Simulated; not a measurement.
# Te8Mo4, PBE: a self-consistent calculation at fixed positions

Program: an electronic-structure code (development build), plane waves with its own PAW datasets. The cell is strained, with displaced atoms. It was generated, and needn't be a real material.

## Input

Lengths are in Å, energies in eV and positions fractional. Keys for the starting density, mixing and convergence are left out.

```yaml
crystal:
  lattice:
    - [6.276623, -0.023191, 0.025785]
    - [-0.012709, 3.393031, 0.00474]
    - [-0.882481, 0.022364, 13.613749]
  atoms:
    - { symbol: Te, position: [0.552343, 0.775441, 0.357431] }
    - { symbol: Te, position: [0.442409, 0.216922, 0.663197] }
    - { symbol: Te, position: [0.586896, 0.277324, 0.079771] }
    - { symbol: Te, position: [0.35809, 0.720984, 0.900188] }
    - { symbol: Te, position: [0.057017, 0.726315, 0.144038] }
    - { symbol: Te, position: [0.921335, 0.175463, 0.841207] }
    - { symbol: Mo, position: [0.308279, 0.765503, 0.523637] }
    - { symbol: Mo, position: [0.692646, 0.190951, 0.508723] }
    - { symbol: Te, position: [0.039699, 0.290674, 0.374654] }
    - { symbol: Te, position: [0.932434, 0.802772, 0.602086] }
    - { symbol: Mo, position: [0.165716, 0.217079, 0.003242] }
    - { symbol: Mo, position: [0.815171, 0.697262, 0.993262] }
kpoints:
  mp_grid: { grid: [3, 5, 2], shift: [0.0, 0.0, 0.5] }
magnetization:
  spin_polarized: false
scf:
  occupations: { method: fermi_dirac }
  lower_state_search: "off"
hamiltonian:
  pseudopotentials: { kind: paw }
  xc: pbe
basis:
  ecutwfc: 420
```

## Result

- Free energy: -75662.4177 eV per cell, -6305.2015 eV per atom (its zero depends on the PAW datasets)
- Energy extrapolated to zero smearing: -75662.3424 eV per cell
- Valence electrons: 184
- k-points at the start of the run: 15
- Spin: not polarised

Electrons near each atom are the smooth valence density's integral over a sphere (radii in Å: Te 1.40, Mo 1.40). The spheres may overlap, only waves up to 11 Å⁻¹ are summed, and the values aren't ionic charges.

| Atom | Electrons |
|---|---|
| Te 1 | 14.15 |
| Te 2 | 14.26 |
| Te 3 | 14.39 |
| Te 4 | 14.31 |
| Te 5 | 14.33 |
| Te 6 | 14.20 |
| Mo 7 | 12.68 |
| Mo 8 | 12.95 |
| Te 9 | 14.03 |
| Te 10 | 14.46 |
| Mo 11 | 13.09 |
| Mo 12 | 13.08 |

Long-wave Fourier components of the smooth valence density, as its integral over the cell times exp(-iG·r), in electrons:

| h k l | d, Å | Re | Im |
|---|---|---|---|
| 0 0 1 | 13.617 | 3.19 | 4.96 |
| 0 0 2 | 6.809 | 45.8 | -1.92 |
| 1 0 0 | 6.265 | 6.93 | 0.67 |
| 1 0 -1 | 5.827 | 9.03 | -0.76 |
| 1 0 1 | 5.565 | 14.0 | -6.51 |
| 1 0 -2 | 4.756 | -4.25 | 0.77 |
| 0 0 3 | 4.539 | 11.2 | 1.46 |
| 1 0 2 | 4.477 | 0.15 | 4.49 |
| 1 0 -3 | 3.786 | -19.4 | -4.06 |
| 1 0 3 | 3.574 | -3.31 | 3.80 |
| 0 0 4 | 3.404 | -30.2 | -14.0 |
| 0 1 0 | 3.393 | 7.03 | 1.08 |
| 0 1 1 | 3.295 | -2.28 | 7.18 |
| 0 1 -1 | 3.290 | -16.4 | -11.2 |

This state isn't known to be the ground state.
